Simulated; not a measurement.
# Li2Ru2F8, RPBE: a self-consistent calculation at fixed positions

Program: an electronic-structure code (development build), plane waves with its own PAW datasets. The cell is a known structure type with other elements put in, then strained and with its atoms displaced. It was generated, and needn't be a real material.

## Input

Lengths are in Å, energies in eV and positions fractional. Keys for the starting density, mixing and convergence are left out.

```yaml
crystal:
  lattice:
    - [5.461833, 0.064404, -0.03992]
    - [0.055129, 4.647268, -0.030744]
    - [-2.311459, -0.060225, 5.129199]
  atoms:
    - { symbol: Li, position: [0.479389, 0.486038, 0.998443] }
    - { symbol: Li, position: [0.509865, 0.020816, 0.517435] }
    - { symbol: Ru, position: [0.001728, 0.99633, 0.977682] }
    - { symbol: Ru, position: [0.020022, 0.496575, 0.505098] }
    - { symbol: F, position: [0.860615, 0.80342, 0.679584] }
    - { symbol: F, position: [0.128984, 0.296782, 0.816022] }
    - { symbol: F, position: [0.150234, 0.21923, 0.311962] }
    - { symbol: F, position: [0.844191, 0.687969, 0.177002] }
    - { symbol: F, position: [0.31089, 0.673734, 0.59656] }
    - { symbol: F, position: [0.662953, 0.181213, 0.857642] }
    - { symbol: F, position: [0.673747, 0.313096, 0.358484] }
    - { symbol: F, position: [0.322992, 0.800184, 0.112253] }
kpoints:
  mp_grid: { grid: [4, 4, 4], shift: [0.0, 0.0, 0.5] }
magnetization:
  spin_polarized: false
scf:
  occupations: { method: fermi_dirac, width: 0.0516 }
  lower_state_search: "off"
hamiltonian:
  pseudopotentials: { kind: paw }
  xc: rpbe
basis:
  ecutwfc: 420
```

## Result

- Free energy: -18664.3916 eV per cell, -1555.3660 eV per atom (its zero depends on the PAW datasets)
- Energy extrapolated to zero smearing: -18664.3223 eV per cell
- Valence electrons: 94
- k-points at the start of the run: 32
- Spin: not polarised

Electrons near each atom are the smooth valence density's integral over a sphere (radii in Å: Li 1.40, Ru 1.40, F 0.96). The spheres may overlap, only waves up to 11 Å⁻¹ are summed, and the values aren't ionic charges.

| Atom | Electrons |
|---|---|
| Li 1 | 3.45 |
| Li 2 | 3.38 |
| Ru 3 | 16.30 |
| Ru 4 | 16.58 |
| F 5 | 6.88 |
| F 6 | 6.84 |
| F 7 | 6.79 |
| F 8 | 6.76 |
| F 9 | 6.94 |
| F 10 | 6.81 |
| F 11 | 6.78 |
| F 12 | 6.82 |

Long-wave Fourier components of the smooth valence density, as its integral over the cell times exp(-iG·r), in electrons:

| h k l | d, Å | Re | Im |
|---|---|---|---|
| 0 0 1 | 5.112 | -0.22 | 1.89 |
| 1 0 0 | 4.963 | 25.2 | -1.92 |
| 1 0 -1 | 4.664 | 0.10 | -1.42 |
| 0 1 0 | 4.646 | -1.68 | -0.94 |
| 0 1 -1 | 3.460 | 20.7 | -2.83 |
| 1 1 0 | 3.419 | 1.40 | 3.14 |
| 0 1 1 | 3.416 | 21.0 | 4.04 |
| 1 -1 0 | 3.365 | -2.27 | 1.81 |
| 1 1 -1 | 3.337 | 30.7 | -3.65 |
| 1 -1 -1 | 3.248 | 29.2 | -2.93 |
| 1 0 1 | 2.991 | -0.51 | 3.79 |
| 1 0 -2 | 2.796 | 11.4 | -6.65 |
| 2 0 -1 | 2.723 | 0.30 | -1.87 |
| 0 0 2 | 2.556 | 6.86 | 0.93 |

This state isn't known to be the ground state.
